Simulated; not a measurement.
# Pt4Sc, PBE: a self-consistent calculation at fixed positions

Program: an electronic-structure code (development build), plane waves with its own PAW datasets. The cell is a known structure type with other elements put in, at an estimated volume. It was generated, and needn't be a real material.

## Input

Lengths are in Å, energies in eV and positions fractional. Keys for the starting density, mixing and convergence are left out.

```yaml
crystal:
  lattice:
    - [0.0, 0.0, 3.777896]
    - [3.052142, -3.052142, 1.888948]
    - [3.052142, 3.052142, -1.888948]
  atoms:
    - { symbol: Pt, position: [0.4, 0.8, 0.6] }
    - { symbol: Pt, position: [0.2, 0.4, 0.8] }
    - { symbol: Pt, position: [0.6, 0.2, 0.4] }
    - { symbol: Pt, position: [0.8, 0.6, 0.2] }
    - { symbol: Sc, position: [0.0, 0.0, 0.0] }
kpoints:
  mp_grid: { grid: [6, 4, 4], shift: [0.0, 0.5, 0.5] }
magnetization:
  spin_polarized: false
scf:
  occupations: { method: cold, width: 0.0103 }
  lower_state_search: "off"
hamiltonian:
  pseudopotentials: { kind: paw }
  xc: pbe
basis:
  ecutwfc: 420
```

## Result

- Free energy: -52230.1595 eV per cell, -10446.0319 eV per atom (its zero depends on the PAW datasets)
- Energy extrapolated to zero smearing: -52230.1594 eV per cell
- Valence electrons: 83
- k-points at the start of the run: 48
- Spin: not polarised

Electrons near each atom are the smooth valence density's integral over a sphere (radii in Å: Pt 1.40, Sc 1.40). The spheres may overlap, only waves up to 11 Å⁻¹ are summed, and the values aren't ionic charges.

| Atom | Electrons |
|---|---|
| Pt 1 | 17.35 |
| Pt 2 | 17.35 |
| Pt 3 | 17.35 |
| Pt 4 | 17.35 |
| Sc 5 | 10.21 |

Long-wave Fourier components of the smooth valence density, as its integral over the cell times exp(-iG·r), in electrons:

| h k l | d, Å | Re | Im |
|---|---|---|---|
| 0 0 1 | 4.316 | -5.71 | 0.00 |
| 0 1 0 | 4.316 | -5.71 | 0.00 |
| 1 0 0 | 3.212 | -4.78 | 0.00 |
| 1 0 -1 | 3.212 | -4.78 | 0.00 |
| 1 1 0 | 3.212 | -4.78 | 0.00 |
| 1 1 -1 | 3.212 | -4.78 | 0.00 |
| 0 1 1 | 3.052 | -4.61 | 0.00 |
| 0 1 -1 | 3.052 | -4.61 | 0.00 |
| 1 0 1 | 2.213 | 34.7 | 0.00 |
| 1 0 -2 | 2.213 | -2.91 | 0.00 |
| 1 1 1 | 2.213 | -2.91 | 0.00 |
| 1 1 -2 | 2.213 | 34.7 | 0.00 |
| 1 2 0 | 2.213 | 34.7 | 0.00 |
| 1 2 -1 | 2.213 | -2.91 | 0.00 |

This state isn't known to be the ground state.
